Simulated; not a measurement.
# Pr2Ag4, PBE: a self-consistent calculation at fixed positions

Program: an electronic-structure code (development build), plane waves with its own PAW datasets. The cell is strained, with displaced atoms. It was generated, and needn't be a real material.

## Input

Lengths are in Å, energies in eV and positions fractional. Keys for the starting density, mixing and convergence are left out.

```yaml
crystal:
  lattice:
    - [7.0599, 4.003476, -0.011638]
    - [-2.376367, 4.04343, 0.11323]
    - [-0.08975, 0.136133, 6.712317]
  atoms:
    - { symbol: Pr, position: [0.009774, 0.050806, 0.009134] }
    - { symbol: Pr, position: [0.502862, 0.505621, 0.998631] }
    - { symbol: Ag, position: [0.179424, 0.47242, 0.482412] }
    - { symbol: Ag, position: [0.6658, 0.058123, 0.510265] }
    - { symbol: Ag, position: [0.302408, 0.97901, 0.47602] }
    - { symbol: Ag, position: [0.809784, 0.519464, 0.51632] }
kpoints:
  mp_grid: { grid: [3, 4, 3], shift: [0.5, 0.0, 0.5] }
magnetization:
  spin_polarized: false
scf:
  occupations: { method: fermi_dirac }
  lower_state_search: "off"
hamiltonian:
  pseudopotentials: { kind: paw }
  xc: pbe
basis:
  ecutwfc: 420
```

## Result

- Free energy: -44225.2170 eV per cell, -7370.8695 eV per atom (its zero depends on the PAW datasets)
- Energy extrapolated to zero smearing: -44224.5142 eV per cell
- Valence electrons: 102
- k-points at the start of the run: 19
- Spin: not polarised

Electrons near each atom are the smooth valence density's integral over a sphere (radii in Å: Pr 1.40, Ag 1.40). The spheres may overlap, only waves up to 11 Å⁻¹ are summed, and the values aren't ionic charges.

| Atom | Electrons |
|---|---|
| Pr 1 | 10.25 |
| Pr 2 | 10.25 |
| Ag 3 | 18.01 |
| Ag 4 | 17.99 |
| Ag 5 | 18.01 |
| Ag 6 | 17.99 |

Long-wave Fourier components of the smooth valence density, as its integral over the cell times exp(-iG·r), in electrons:

| h k l | d, Å | Re | Im |
|---|---|---|---|
| 1 0 0 | 8.115 | -0.59 | -1.49 |
| 0 0 1 | 6.706 | -48.2 | -2.15 |
| 1 0 -1 | 5.175 | 7.00 | 0.85 |
| 1 0 1 | 5.164 | -6.01 | -0.16 |
| 0 1 0 | 4.685 | -1.26 | -6.82 |
| 1 -1 0 | 4.085 | -11.1 | -2.03 |
| 2 0 0 | 4.058 | -24.5 | -6.53 |
| 1 1 0 | 4.031 | -6.47 | -4.10 |
| 0 1 1 | 3.931 | 0.44 | 0.33 |
| 0 1 -1 | 3.757 | 0.38 | 3.65 |
| 1 -1 -1 | 3.558 | 37.3 | 5.64 |
| 1 1 1 | 3.518 | 32.1 | -2.02 |
| 2 0 -1 | 3.475 | 49.9 | 3.07 |
| 2 0 1 | 3.468 | 49.5 | 4.70 |

This state isn't known to be the ground state.
